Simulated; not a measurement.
# Li3BrO, r2SCAN: a self-consistent calculation at fixed positions

Program: an electronic-structure code (development build), plane waves with its own PAW datasets. The cell matches entry 7223666 of the Crystallography Open Database, at 1.001 times its volume per atom.

## Input

Lengths are in Å, energies in eV and positions fractional. Keys for the starting density, mixing and convergence are left out.

```yaml
crystal:
  lattice:
    - [4.057898, 0.0, 0.0]
    - [0.0, 4.057898, 0.0]
    - [0.0, 0.0, 4.057898]
  atoms:
    - { symbol: Li, position: [0.5, 0.0, 0.0] }
    - { symbol: Li, position: [0.0, 0.5, 0.0] }
    - { symbol: Li, position: [0.0, 0.0, 0.5] }
    - { symbol: Br, position: [0.5, 0.5, 0.5] }
    - { symbol: O, position: [0.0, 0.0, 0.0] }
kpoints:
  mp_grid: { grid: [5, 5, 5], shift: [0.0, 0.0, 0.0] }
magnetization:
  spin_polarized: false
scf:
  occupations: { method: fermi_dirac }
  lower_state_search: "off"
hamiltonian:
  pseudopotentials: { kind: paw }
  xc: r2scan
basis:
  ecutwfc: 500
```

## Result

- Free energy: -3983.4141 eV per cell, -796.6828 eV per atom (its zero depends on the PAW datasets)
- Energy extrapolated to zero smearing: -3983.4141 eV per cell
- Valence electrons: 22
- k-points at the start of the run: 10
- Spin: not polarised

Electrons near each atom are the smooth valence density's integral over a sphere (radii in Å: Li 1.40, Br 1.40, O 0.95). The spheres may overlap, only waves up to 11 Å⁻¹ are summed, and the values aren't ionic charges.

| Atom | Electrons |
|---|---|
| Li 1 | 2.98 |
| Li 2 | 2.98 |
| Li 3 | 2.98 |
| Br 4 | 6.15 |
| O 5 | 5.68 |

Long-wave Fourier components of the smooth valence density, as its integral over the cell times exp(-iG·r), in electrons:

| h k l | d, Å | Re | Im |
|---|---|---|---|
| 0 0 1 | 4.058 | 3.22 | 0.00 |
| 0 1 0 | 4.058 | 3.22 | 0.00 |
| 1 0 0 | 4.058 | 3.22 | 0.00 |
| 0 1 1 | 2.869 | 5.39 | 0.00 |
| 0 1 -1 | 2.869 | 5.39 | 0.00 |
| 1 0 1 | 2.869 | 5.39 | 0.00 |
| 1 0 -1 | 2.869 | 5.39 | 0.00 |
| 1 1 0 | 2.869 | 5.39 | 0.00 |
| 1 -1 0 | 2.869 | 5.39 | 0.00 |
| 1 1 1 | 2.343 | -2.75 | 0.00 |
| 1 1 -1 | 2.343 | -2.75 | 0.00 |
| 1 -1 1 | 2.343 | -2.75 | 0.00 |
| 1 -1 -1 | 2.343 | -2.75 | 0.00 |
| 0 0 2 | 2.029 | 8.37 | 0.00 |

This state isn't known to be the ground state.
